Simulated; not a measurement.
# Ni2Na2F6, PBE +U: a self-consistent calculation at fixed positions

Program: an electronic-structure code (development build), plane waves with its own PAW datasets. The cell is strained, with displaced atoms. It was generated, and needn't be a real material.

## Input

Lengths are in Å, energies in eV and positions fractional. Keys for the starting density, mixing and convergence are left out.

```yaml
crystal:
  lattice:
    - [2.964192, -0.00118, -0.000473]
    - [1.484055, -4.917005, 0.001341]
    - [0.001154, 0.002319, -7.231775]
  atoms:
    - { symbol: Ni, position: [0.009024, 0.984612, 0.00101] }
    - { symbol: Ni, position: [0.01079, 0.987415, 0.506421] }
    - { symbol: Na, position: [0.246621, 0.493372, 0.752722] }
    - { symbol: Na, position: [0.747006, 0.502142, 0.253555] }
    - { symbol: F, position: [0.924729, 0.131456, 0.767126] }
    - { symbol: F, position: [0.072531, 0.854558, 0.247088] }
    - { symbol: F, position: [0.611173, 0.759858, 0.947397] }
    - { symbol: F, position: [0.381235, 0.240451, 0.442486] }
    - { symbol: F, position: [0.37018, 0.254699, 0.059358] }
    - { symbol: F, position: [0.617952, 0.751698, 0.558778] }
kpoints:
  mp_grid: { grid: [6, 4, 3], shift: [0.0, 0.5, 0.5] }
magnetization:
  spin_polarized: true
scf:
  occupations: { method: fermi_dirac }
hamiltonian:
  pseudopotentials: { kind: paw }
  xc: pbe
  hubbard:
    projectors: all-electron-ortho-atomic
    sites: [{ species: Ni, l: d, u_eff: 1.1 }, { species: F, l: p, u_eff: 0.0 }]
    v: [{ species: [Ni, F], l: [d, p], v: 1.48, r_cut: 2.208 }]
basis:
  ecutwfc: 420
```

## Result

- Free energy: -19506.7681 eV per cell, -1950.6768 eV per atom (its zero depends on the PAW datasets)
- Energy extrapolated to zero smearing: -19506.7681 eV per cell
- Valence electrons: 96
- k-points at the start of the run: 36
- Spin: collinear
- Total spin moment of the cell: about 0.0 μB

Electrons near each atom are the smooth valence density's integral over a sphere (radii in Å: Ni 1.38, Na 1.40, F 0.96). The spheres may overlap, only waves up to 11 Å⁻¹ are summed, and the values aren't ionic charges. The spin moments are the program's own, from other spheres that don't overlap.

| Atom | Electrons | Spin moment, μB |
|---|---|---|
| Ni 1 | 18.38 | -1.55 |
| Ni 2 | 17.98 | 1.57 |
| Na 3 | 8.36 | 0.00 |
| Na 4 | 8.44 | 0.00 |
| F 5 | 6.77 | 0.00 |
| F 6 | 6.76 | 0.01 |
| F 7 | 6.78 | -0.11 |
| F 8 | 6.73 | 0.10 |
| F 9 | 6.73 | -0.10 |
| F 10 | 6.76 | 0.10 |

Long-wave Fourier components of the smooth valence density, as the integral over the cell of the density times exp(-iG·r), in electrons:

| h k l | d, Å | Re | Im |
|---|---|---|---|
| 0 0 1 | 7.232 | 0.92 | 0.29 |
| 0 1 0 | 4.916 | 25.0 | 2.88 |
| 0 1 -1 | 4.067 | -0.81 | -1.07 |
| 0 1 1 | 4.065 | 1.46 | 0.94 |
| 0 0 2 | 3.616 | 20.8 | -0.20 |
| 0 1 -2 | 2.914 | 31.7 | 2.95 |
| 0 1 2 | 2.912 | 34.4 | 1.74 |
| 1 1 0 | 2.839 | 20.7 | 0.88 |
| 1 0 0 | 2.837 | 20.1 | -2.04 |
| 1 1 1 | 2.643 | -2.90 | 0.91 |
| 1 1 -1 | 2.642 | 4.08 | 0.09 |
| 1 0 1 | 2.642 | 3.85 | 0.36 |
| 1 0 -1 | 2.641 | -2.55 | -0.82 |
| 0 2 0 | 2.458 | 15.1 | 4.87 |

This state isn't known to be the ground state.
